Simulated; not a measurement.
# Ba3In2Br2O5, PBE: a self-consistent calculation at fixed positions

Program: an electronic-structure code (development build), plane waves with its own PAW datasets. The cell is strained, with displaced atoms. It was generated, and needn't be a real material.

## Input

Lengths are in Å, energies in eV and positions fractional. Keys for the starting density, mixing and convergence are left out.

```yaml
crystal:
  lattice:
    - [0.052465, 4.273571, -0.13339]
    - [4.234393, 0.052465, -0.112865]
    - [2.486369, 2.568324, -13.19169]
  atoms:
    - { symbol: Ba, position: [0.491008, 0.49883, 0.00104] }
    - { symbol: Ba, position: [0.332727, 0.346491, 0.310429] }
    - { symbol: Ba, position: [0.639254, 0.647325, 0.688517] }
    - { symbol: In, position: [0.084021, 0.070861, 0.846213] }
    - { symbol: In, position: [0.893001, 0.918063, 0.166389] }
    - { symbol: Br, position: [0.194691, 0.196956, 0.587772] }
    - { symbol: Br, position: [0.782044, 0.800829, 0.412411] }
    - { symbol: O, position: [0.589335, 0.076219, 0.821592] }
    - { symbol: O, position: [0.092336, 0.596335, 0.820398] }
    - { symbol: O, position: [0.42698, 0.923791, 0.182842] }
    - { symbol: O, position: [0.922873, 0.396873, 0.170056] }
    - { symbol: O, position: [0.989273, 0.010525, 0.993789] }
kpoints:
  mp_grid: { grid: [4, 4, 2], shift: [0.0, 0.0, 0.5] }
magnetization:
  spin_polarized: false
scf:
  occupations: { method: fermi_dirac }
  lower_state_search: "off"
hamiltonian:
  pseudopotentials: { kind: paw }
  xc: pbe
basis:
  ecutwfc: 420
```

## Result

- Free energy: -37459.8474 eV per cell, -3121.6540 eV per atom (its zero depends on the PAW datasets)
- Energy extrapolated to zero smearing: -37459.8468 eV per cell
- Valence electrons: 100
- k-points at the start of the run: 16
- Spin: not polarised

Electrons near each atom are the smooth valence density's integral over a sphere (radii in Å: Ba 1.40, In 1.40, Br 1.40, O 0.95). The spheres may overlap, only waves up to 11 Å⁻¹ are summed, and the values aren't ionic charges.

| Atom | Electrons |
|---|---|
| Ba 1 | 7.33 |
| Ba 2 | 7.41 |
| Ba 3 | 7.41 |
| In 4 | 11.87 |
| In 5 | 11.75 |
| Br 6 | 6.14 |
| Br 7 | 6.13 |
| O 8 | 5.64 |
| O 9 | 5.65 |
| O 10 | 5.68 |
| O 11 | 5.66 |
| O 12 | 5.69 |

Long-wave Fourier components of the smooth valence density, as its integral over the cell times exp(-iG·r), in electrons:

| h k l | d, Å | Re | Im |
|---|---|---|---|
| 0 0 1 | 13.036 | 20.7 | -0.22 |
| 0 0 2 | 6.518 | -16.1 | 0.84 |
| 0 0 3 | 4.345 | -17.7 | 2.37 |
| 1 0 1 | 4.252 | 13.9 | 0.92 |
| 0 1 1 | 4.209 | 11.2 | -0.94 |
| 1 0 0 | 4.170 | 11.4 | 0.82 |
| 0 1 0 | 4.141 | 13.8 | -0.11 |
| 1 0 2 | 3.926 | 7.73 | 0.83 |
| 0 1 2 | 3.883 | 2.68 | 0.34 |
| 1 0 -1 | 3.740 | 3.38 | 0.17 |
| 0 1 -1 | 3.728 | 6.11 | -0.40 |
| 1 0 3 | 3.406 | -5.88 | 0.44 |
| 0 1 3 | 3.371 | -8.41 | 2.84 |
| 0 0 4 | 3.259 | -9.59 | 1.94 |

This state isn't known to be the ground state.
